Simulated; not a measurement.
# Zn3Mo, PBE: a self-consistent calculation at fixed positions

Program: an electronic-structure code (development build), plane waves with its own PAW datasets. The cell is a known structure type with other elements put in, then strained and with its atoms displaced. It was generated, and needn't be a real material.

## Input

Lengths are in Å, energies in eV and positions fractional. Keys for the starting density, mixing and convergence are left out.

```yaml
crystal:
  lattice:
    - [4.05328, -0.118294, 0.038056]
    - [-0.118294, 4.080118, 0.18203]
    - [0.038056, 0.18203, 3.865021]
  atoms:
    - { symbol: Zn, position: [0.959461, 0.50868, 0.510276] }
    - { symbol: Zn, position: [0.505512, 0.998138, 0.484636] }
    - { symbol: Zn, position: [0.549439, 0.503123, 0.049864] }
    - { symbol: Mo, position: [0.962915, 0.968692, 0.985648] }
kpoints:
  mp_grid: { grid: [5, 5, 5], shift: [0.0, 0.0, 0.5] }
magnetization:
  spin_polarized: false
scf:
  occupations: { method: fermi_dirac }
  lower_state_search: "off"
hamiltonian:
  pseudopotentials: { kind: paw }
  xc: pbe
basis:
  ecutwfc: 420
```

## Result

- Free energy: -14912.2822 eV per cell, -3728.0706 eV per atom (its zero depends on the PAW datasets)
- Energy extrapolated to zero smearing: -14912.2595 eV per cell
- Valence electrons: 50
- k-points at the start of the run: 63
- Spin: not polarised

Electrons near each atom are the smooth valence density's integral over a sphere (radii in Å: Zn 1.40, Mo 1.40). The spheres may overlap, only waves up to 11 Å⁻¹ are summed, and the values aren't ionic charges.

| Atom | Electrons |
|---|---|
| Zn 1 | 11.46 |
| Zn 2 | 11.41 |
| Zn 3 | 11.50 |
| Mo 4 | 12.52 |

Long-wave Fourier components of the smooth valence density, as its integral over the cell times exp(-iG·r), in electrons:

| h k l | d, Å | Re | Im |
|---|---|---|---|
| 0 1 0 | 4.062 | 0.09 | 2.81 |
| 1 0 0 | 4.047 | 0.14 | 8.07 |
| 0 0 1 | 3.852 | -0.34 | -2.37 |
| 1 -1 0 | 2.956 | -0.76 | -4.29 |
| 0 1 1 | 2.934 | -0.70 | 2.98 |
| 1 0 1 | 2.823 | 0.30 | 6.04 |
| 1 1 0 | 2.785 | -2.03 | -1.06 |
| 1 0 -1 | 2.759 | -0.84 | -2.56 |
| 0 1 -1 | 2.674 | -0.91 | -0.79 |
| 1 -1 -1 | 2.404 | 27.2 | 1.50 |
| 1 1 1 | 2.347 | 24.9 | -0.01 |
| 1 -1 1 | 2.290 | 25.1 | -1.26 |
| 1 1 -1 | 2.177 | 24.8 | 2.50 |
| 0 2 0 | 2.031 | 23.3 | 0.86 |

This state isn't known to be the ground state.
